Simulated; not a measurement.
# Ag4Eu2Si4, PBE: a self-consistent calculation at fixed positions

Program: an electronic-structure code (development build), plane waves with its own PAW datasets. The cell is strained, with displaced atoms. It was generated, and needn't be a real material.

## Input

Lengths are in Å, energies in eV and positions fractional. Keys for the starting density, mixing and convergence are left out.

```yaml
crystal:
  lattice:
    - [-2.108643, 1.971381, 5.514647]
    - [4.291403, 0.156452, -0.03082]
    - [0.312904, 8.625291, -0.159786]
  atoms:
    - { symbol: Ag, position: [0.482652, 0.274227, 0.626323] }
    - { symbol: Ag, position: [0.501273, 0.243002, 0.167271] }
    - { symbol: Ag, position: [0.469843, 0.730307, 0.915675] }
    - { symbol: Ag, position: [0.485487, 0.747842, 0.380417] }
    - { symbol: Eu, position: [0.990968, 0.949976, 0.005128] }
    - { symbol: Eu, position: [0.014939, 0.029559, 0.512822] }
    - { symbol: Si, position: [0.750817, 0.365695, 0.298367] }
    - { symbol: Si, position: [0.798633, 0.432244, 0.798682] }
    - { symbol: Si, position: [0.289755, 0.630716, 0.174482] }
    - { symbol: Si, position: [0.297024, 0.632846, 0.697925] }
kpoints:
  mp_grid: { grid: [3, 5, 3], shift: [0.0, 0.5, 0.0] }
magnetization:
  spin_polarized: false
scf:
  occupations: { method: fermi_dirac }
  lower_state_search: "off"
hamiltonian:
  pseudopotentials: { kind: paw }
  xc: pbe
basis:
  ecutwfc: 420
```

## Result

- Free energy: -50425.3516 eV per cell, -5042.5352 eV per atom (its zero depends on the PAW datasets)
- Energy extrapolated to zero smearing: -50424.4666 eV per cell
- Valence electrons: 126
- k-points at the start of the run: 23
- Spin: not polarised

Electrons near each atom are the smooth valence density's integral over a sphere (radii in Å: Ag 1.40, Eu 1.40, Si 1.40). The spheres may overlap, only waves up to 11 Å⁻¹ are summed, and the values aren't ionic charges.

| Atom | Electrons |
|---|---|
| Ag 1 | 18.32 |
| Ag 2 | 18.51 |
| Ag 3 | 18.40 |
| Ag 4 | 18.34 |
| Eu 5 | 14.68 |
| Eu 6 | 14.66 |
| Si 7 | 3.60 |
| Si 8 | 3.09 |
| Si 9 | 3.79 |
| Si 10 | 3.56 |

Long-wave Fourier components of the smooth valence density, as the integral over the cell of the density times exp(-iG·r), in electrons:

| h k l | d, Å | Re | Im |
|---|---|---|---|
| 0 0 1 | 8.122 | -0.78 | -4.98 |
| 1 0 0 | 5.536 | -39.0 | -6.76 |
| 1 0 1 | 5.502 | 3.97 | 8.43 |
| 0 0 2 | 4.061 | 18.2 | -3.14 |
| 1 -1 0 | 4.011 | 19.4 | -0.94 |
| 1 0 -1 | 3.998 | -0.63 | -4.86 |
| 0 1 0 | 3.978 | 13.5 | 2.20 |
| 1 0 2 | 3.961 | 20.5 | -3.96 |
| 0 1 1 | 3.869 | -0.31 | 8.06 |
| 1 -1 1 | 3.673 | -3.52 | 4.99 |
| 1 -1 -1 | 3.524 | -3.15 | -3.44 |
| 0 1 -1 | 3.334 | -0.14 | 12.4 |
| 0 1 2 | 3.151 | -25.6 | 13.1 |
| 2 0 1 | 2.934 | -4.65 | -0.60 |

This state isn't known to be the ground state. Spin polarisation was switched off, and a magnetic state may lie much lower.
